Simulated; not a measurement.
# Cs2SbAgCl6, PBE: a self-consistent calculation at fixed positions

Program: an electronic-structure code (development build), plane waves with its own PAW datasets. The cell is strained, with displaced atoms. It was generated, and needn't be a real material.

## Input

Lengths are in Å, energies in eV and positions fractional. Keys for the starting density, mixing and convergence are left out.

```yaml
crystal:
  lattice:
    - [-0.002699, 5.299396, 5.279495]
    - [5.308568, 0.009684, 5.267112]
    - [5.314172, 5.292616, 0.004081]
  atoms:
    - { symbol: Cs, position: [0.232135, 0.255523, 0.227024] }
    - { symbol: Cs, position: [0.775316, 0.748905, 0.750641] }
    - { symbol: Sb, position: [0.993634, 0.016466, 0.969051] }
    - { symbol: Ag, position: [0.456822, 0.517263, 0.507856] }
    - { symbol: Cl, position: [0.772869, 0.252782, 0.236229] }
    - { symbol: Cl, position: [0.217034, 0.736068, 0.254094] }
    - { symbol: Cl, position: [0.241059, 0.809227, 0.718834] }
    - { symbol: Cl, position: [0.773387, 0.28974, 0.723086] }
    - { symbol: Cl, position: [0.226854, 0.247611, 0.762122] }
    - { symbol: Cl, position: [0.704683, 0.756628, 0.257446] }
kpoints:
  mp_grid: { grid: [3, 3, 3], shift: [0.5, 0.5, 0.0] }
magnetization:
  spin_polarized: false
scf:
  occupations: { method: fermi_dirac }
  lower_state_search: "off"
hamiltonian:
  pseudopotentials: { kind: paw }
  xc: pbe
basis:
  ecutwfc: 420
```

## Result

- Free energy: -31905.9243 eV per cell, -3190.5924 eV per atom (its zero depends on the PAW datasets)
- Energy extrapolated to zero smearing: -31905.9242 eV per cell
- Valence electrons: 94
- k-points at the start of the run: 14
- Spin: not polarised

Electrons near each atom are the smooth valence density's integral over a sphere (radii in Å: Cs 1.40, Sb 1.40, Ag 1.40, Cl 1.28). The spheres may overlap, only waves up to 11 Å⁻¹ are summed, and the values aren't ionic charges.

| Atom | Electrons |
|---|---|
| Cs 1 | 6.68 |
| Cs 2 | 6.68 |
| Sb 3 | 12.96 |
| Ag 4 | 17.91 |
| Cl 5 | 6.21 |
| Cl 6 | 6.22 |
| Cl 7 | 6.27 |
| Cl 8 | 6.24 |
| Cl 9 | 6.27 |
| Cl 10 | 6.21 |

Long-wave Fourier components of the smooth valence density, as its integral over the cell times exp(-iG·r), in electrons:

| h k l | d, Å | Re | Im |
|---|---|---|---|
| 1 0 0 | 6.119 | 0.59 | -4.12 |
| 1 1 1 | 6.114 | -4.23 | -0.45 |
| 0 0 1 | 6.108 | -5.19 | 2.91 |
| 0 1 0 | 6.100 | -4.15 | 0.35 |
| 0 1 1 | 5.313 | 27.6 | -2.53 |
| 1 0 1 | 5.291 | 27.0 | 7.53 |
| 1 1 0 | 5.271 | 26.7 | -3.15 |
| 1 1 2 | 3.750 | 23.3 | 4.53 |
| 1 -1 0 | 3.748 | 23.1 | 6.47 |
| 1 0 -1 | 3.745 | 23.3 | 1.02 |
| 2 1 1 | 3.740 | 23.8 | 2.38 |
| 1 2 1 | 3.739 | 23.8 | 1.46 |
| 0 1 -1 | 3.728 | 23.1 | -6.54 |
| 1 -1 -1 | 3.202 | -4.88 | -6.08 |

This state isn't known to be the ground state.
